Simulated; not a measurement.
# Re2, a composed functional: a self-consistent calculation at fixed positions

Program: an electronic-structure code (development build), plane waves with its own PAW datasets. The cell matches entry 2104028 of the Crystallography Open Database, at 1.047 times its volume per atom.

## Input

Lengths are in Å, energies in eV and positions fractional. Keys for the starting density, mixing and convergence are left out.

```yaml
crystal:
  lattice:
    - [2.64280656, 0.0, 0.0]
    - [-1.32140328, 2.28874013, 0.0]
    - [0.0, 0.0, 4.22581002]
  atoms:
    - { symbol: Re, position: [0.33333, 0.66667, 0.25] }
    - { symbol: Re, position: [0.66666, 0.33333, 0.75] }
kpoints:
  mp_grid: { grid: [8, 8, 4], shift: [0.0, 0.0, 0.0] }
magnetization:
  spin_polarized: false
scf:
  occupations: { method: fermi_dirac }
  lower_state_search: "off"
hamiltonian:
  pseudopotentials: { kind: paw }
  xc: { exchange: r2scan, correlation: pbesol }
basis:
  ecutwfc: 500
```

## Result

- Free energy: -21785.9867 eV per cell, -10892.9934 eV per atom (its zero depends on the PAW datasets)
- Energy extrapolated to zero smearing: -21785.9544 eV per cell
- Valence electrons: 30
- k-points at the start of the run: 30
- Spin: not polarised

Electrons near each atom are the smooth valence density's integral over a sphere (radii in Å: Re 1.40). The spheres may overlap, only waves up to 11 Å⁻¹ are summed, and the values aren't ionic charges.

| Atom | Electrons |
|---|---|
| Re 1 | 14.56 |
| Re 2 | 14.56 |

Long-wave Fourier components of the smooth valence density, as its integral over the cell times exp(-iG·r), in electrons:

| h k l | d, Å | Re | Im |
|---|---|---|---|
| 1 0 0 | 2.289 | -5.78 | 0.00 |
| 1 -1 0 | 2.289 | -5.78 | 0.00 |
| 0 1 0 | 2.289 | -5.78 | 0.00 |
| 0 0 2 | 2.113 | -10.1 | 0.00 |
| 1 0 1 | 2.013 | -7.96 | 0.00 |
| 1 0 -1 | 2.013 | 7.96 | 0.00 |
| 1 -1 1 | 2.013 | 7.96 | 0.00 |
| 1 -1 -1 | 2.013 | -7.96 | 0.00 |
| 0 1 1 | 2.013 | 7.96 | 0.00 |
| 0 1 -1 | 2.013 | -7.96 | 0.00 |
| 1 0 2 | 1.552 | 2.50 | 0.00 |
| 1 0 -2 | 1.552 | 2.50 | 0.00 |
| 0 1 2 | 1.552 | 2.50 | 0.00 |
| 0 1 -2 | 1.552 | 2.50 | 0.00 |

This state isn't known to be the ground state.
